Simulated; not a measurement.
# SnThNi, a composed functional: a self-consistent calculation at fixed positions

Program: an electronic-structure code (development build), plane waves with its own PAW datasets. The cell matches entry 1538067 of the Crystallography Open Database, at 1.020 times its volume per atom.

## Input

Lengths are in Å, energies in eV and positions fractional. Keys for the starting density, mixing and convergence are left out.

```yaml
crystal:
  lattice:
    - [0.0, 3.29118448, 3.29118448]
    - [3.29118448, 0.0, 3.29118448]
    - [3.29118448, 3.29118448, 0.0]
  atoms:
    - { symbol: Sn, position: [0.5, 0.5, 0.5] }
    - { symbol: Th, position: [0.25, 0.25, 0.25] }
    - { symbol: Ni, position: [0.0, 0.0, 0.0], spin: 2.0 }
kpoints:
  mp_grid: { grid: [5, 5, 5], shift: [0, 0, 0] }
magnetization:
  spin_polarized: true
scf:
  occupations: { method: fermi_dirac, width: 0.0184 }
hamiltonian:
  pseudopotentials: { kind: paw }
  xc: { exchange: pbe, correlation: pbe, exx: { coeff: 0.386 } }
basis:
  ecutwfc: 420
```

## Result

- Free energy: -25096.9597 eV per cell, -8365.6532 eV per atom (its zero depends on the PAW datasets)
- Energy extrapolated to zero smearing: -25096.9593 eV per cell
- Valence electrons: 44
- k-points at the start of the run: 10
- Spin: collinear
- Total spin moment of the cell: about 0.8 μB

Electrons near each atom are the smooth valence density's integral over a sphere (radii in Å: Sn 1.40, Th 1.40, Ni 1.38). The spheres may overlap, only waves up to 11 Å⁻¹ are summed, and the values aren't ionic charges. The spin moments are the program's own, from other spheres that don't overlap.

| Atom | Electrons | Spin moment, μB |
|---|---|---|
| Sn 1 | 12.64 | -0.03 |
| Th 2 | 8.66 | -0.04 |
| Ni 3 | 17.49 | 0.97 |

Long-wave Fourier components of the smooth valence density, as the integral over the cell of the density times exp(-iG·r), in electrons:

| h k l | d, Å | Re | Im |
|---|---|---|---|
| 0 1 0 | 3.800 | 5.18 | -5.55 |
| 1 0 0 | 3.800 | 5.18 | -5.55 |
| 0 0 1 | 3.800 | 5.18 | -5.55 |
| 1 1 1 | 3.800 | 5.18 | 5.55 |
| 0 1 1 | 3.291 | 18.5 | 0.00 |
| 1 0 1 | 3.291 | 18.5 | 0.00 |
| 1 1 0 | 3.291 | 18.6 | 0.00 |
| 1 -1 0 | 2.327 | 19.9 | 0.00 |
| 0 1 -1 | 2.327 | 20.0 | 0.00 |
| 1 0 -1 | 2.327 | 20.0 | 0.00 |
| 1 1 2 | 2.327 | 19.9 | 0.00 |
| 1 2 1 | 2.327 | 20.0 | 0.00 |
| 2 1 1 | 2.327 | 20.0 | 0.00 |
| 0 2 1 | 1.985 | 5.30 | 0.91 |

A later search on this cell and these settings reached a state 7.8 meV per atom lower, so the state above isn't the ground state.
